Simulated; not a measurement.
# Ga, PBE: a self-consistent calculation at fixed positions

Program: an electronic-structure code (development build), plane waves with its own PAW datasets. The system is an isolated atom, molecule or cluster in a periodic box.

## Input

Lengths are in Å, energies in eV and positions fractional. Keys for the starting density, mixing and convergence are left out.

```yaml
crystal:
  lattice:
    - [10.632852, 0.0, 0.0]
    - [0.0, 10.470503, 0.0]
    - [0.0, 0.0, 10.257186]
  atoms:
    - { symbol: Ga, position: [0.444026, 0.3385, 0.724634] }
kpoints:
  mp_grid: { grid: [1, 1, 1], shift: [0.0, 0.0, 0.0] }
magnetization:
  spin_polarized: false
scf:
  occupations: { method: gaussian, width: 0.2071 }
  lower_state_search: "off"
hamiltonian:
  pseudopotentials: { kind: paw }
  xc: pbe
basis:
  ecutwfc: 420
```

## Result

- Free energy: -3780.3297 eV per cell, -3780.3297 eV per atom (its zero depends on the PAW datasets)
- Energy extrapolated to zero smearing: -3780.2199 eV per cell
- Valence electrons: 13
- k-points at the start of the run: 1
- Spin: not polarised

Electrons near each atom are the smooth valence density's integral over a sphere (radii in Å: Ga 1.40). The spheres may overlap, only waves up to 11 Å⁻¹ are summed, and the values aren't ionic charges.

| Atom | Electrons |
|---|---|
| Ga 1 | 11.49 |

Long-wave Fourier components of the smooth valence density, as its integral over the cell times exp(-iG·r), in electrons:

| h k l | d, Å | Re | Im |
|---|---|---|---|
| 1 0 0 | 10.633 | -11.7 | -4.29 |
| 0 1 0 | 10.470 | -6.57 | -10.6 |
| 0 0 1 | 10.257 | -1.97 | 12.3 |
| 1 1 0 | 7.460 | 2.43 | 11.7 |
| 1 -1 0 | 7.460 | 9.44 | -7.37 |
| 1 0 1 | 7.382 | 5.85 | -10.4 |
| 1 0 -1 | 7.382 | -2.29 | 11.7 |
| 0 1 1 | 7.327 | 11.0 | -4.62 |
| 0 1 -1 | 7.327 | -9.02 | 7.84 |
| 1 1 1 | 6.033 | -11.5 | 0.52 |
| 1 1 -1 | 6.033 | 10.8 | -4.10 |
| 1 -1 1 | 6.033 | 5.57 | 10.1 |
| 1 -1 -1 | 6.033 | -8.45 | -7.85 |
| 2 0 0 | 5.316 | 8.54 | 7.24 |

This state isn't known to be the ground state.
